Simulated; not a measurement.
# Pb2Cs2I4Br2, PBE: a self-consistent calculation at fixed positions

Program: an electronic-structure code (development build), plane waves with its own PAW datasets. The cell is a slab in vacuum. It was generated, and needn't be a real material.

## Input

Lengths are in Å, energies in eV and positions fractional. Keys for the starting density, mixing and convergence are left out.

```yaml
crystal:
  lattice:
    - [5.885788, 0.0, 0.0]
    - [-0.267994, -15.865591, 0.0]
    - [0.0, 0.0, 19.9586235]
  atoms:
    - { symbol: Pb, position: [0.978394, 0.0257, 0.56636469] }
    - { symbol: Pb, position: [0.958324, 0.502454, 0.55696056] }
    - { symbol: Cs, position: [0.341331, 0.745757, 0.55384079] }
    - { symbol: Cs, position: [0.585937, 0.256985, 0.57411893] }
    - { symbol: I, position: [0.009267, 0.851591, 0.44324984] }
    - { symbol: I, position: [0.965029, 0.352079, 0.43918366] }
    - { symbol: I, position: [0.969765, 0.128576, 0.42588107] }
    - { symbol: I, position: [0.000323, 0.626907, 0.43266431] }
    - { symbol: Br, position: [0.464577, 0.014868, 0.5634076] }
    - { symbol: Br, position: [0.417203, 0.512789, 0.56052497] }
kpoints:
  mp_grid: { grid: [3, 2, 1], shift: [0.5, 0.0, 0.0] }
magnetization:
  spin_polarized: false
scf:
  occupations: { method: fermi_dirac }
  lower_state_search: "off"
hamiltonian:
  pseudopotentials: { kind: paw }
  xc: pbe
efield:
  axis: 3
  dipole_correction: true
  amplitude: 0.063
basis:
  ecutwfc: 420
```

## Result

- Free energy: -70779.1837 eV per cell, -7077.9184 eV per atom (its zero depends on the PAW datasets)
- Energy extrapolated to zero smearing: -70779.1593 eV per cell
- Valence electrons: 128
- k-points at the start of the run: 4
- Spin: not polarised

Electrons near each atom are the smooth valence density's integral over a sphere (radii in Å: Pb 1.40, Cs 1.40, I 1.40, Br 1.40). The spheres may overlap, only waves up to 11 Å⁻¹ are summed, and the values aren't ionic charges.

| Atom | Electrons |
|---|---|
| Pb 1 | 11.80 |
| Pb 2 | 11.85 |
| Cs 3 | 6.69 |
| Cs 4 | 6.66 |
| I 5 | 15.03 |
| I 6 | 15.02 |
| I 7 | 15.00 |
| I 8 | 15.03 |
| Br 9 | 6.06 |
| Br 10 | 6.09 |

Long-wave Fourier components of the smooth valence density, as its integral over the cell times exp(-iG·r), in electrons:

| h k l | d, Å | Re | Im |
|---|---|---|---|
| 0 0 1 | 19.959 | -116 | -4.63 |
| 0 1 0 | 15.866 | -0.92 | -2.07 |
| 0 1 1 | 12.420 | 2.23 | 1.51 |
| 0 1 -1 | 12.420 | 0.34 | 0.74 |
| 0 0 2 | 9.979 | 83.1 | 8.60 |
| 0 1 2 | 8.447 | -3.73 | 0.68 |
| 0 1 -2 | 8.447 | -0.60 | 1.82 |
| 0 2 0 | 7.933 | 12.2 | -7.47 |
| 0 2 1 | 7.372 | -11.2 | 17.7 |
| 0 2 -1 | 7.372 | -10.9 | -5.92 |
| 0 0 3 | 6.653 | -39.8 | -11.2 |
| 0 2 2 | 6.210 | 7.75 | -22.8 |
| 0 2 -2 | 6.210 | 8.46 | 19.3 |
| 0 1 3 | 6.135 | 4.81 | -3.49 |

This state isn't known to be the ground state.
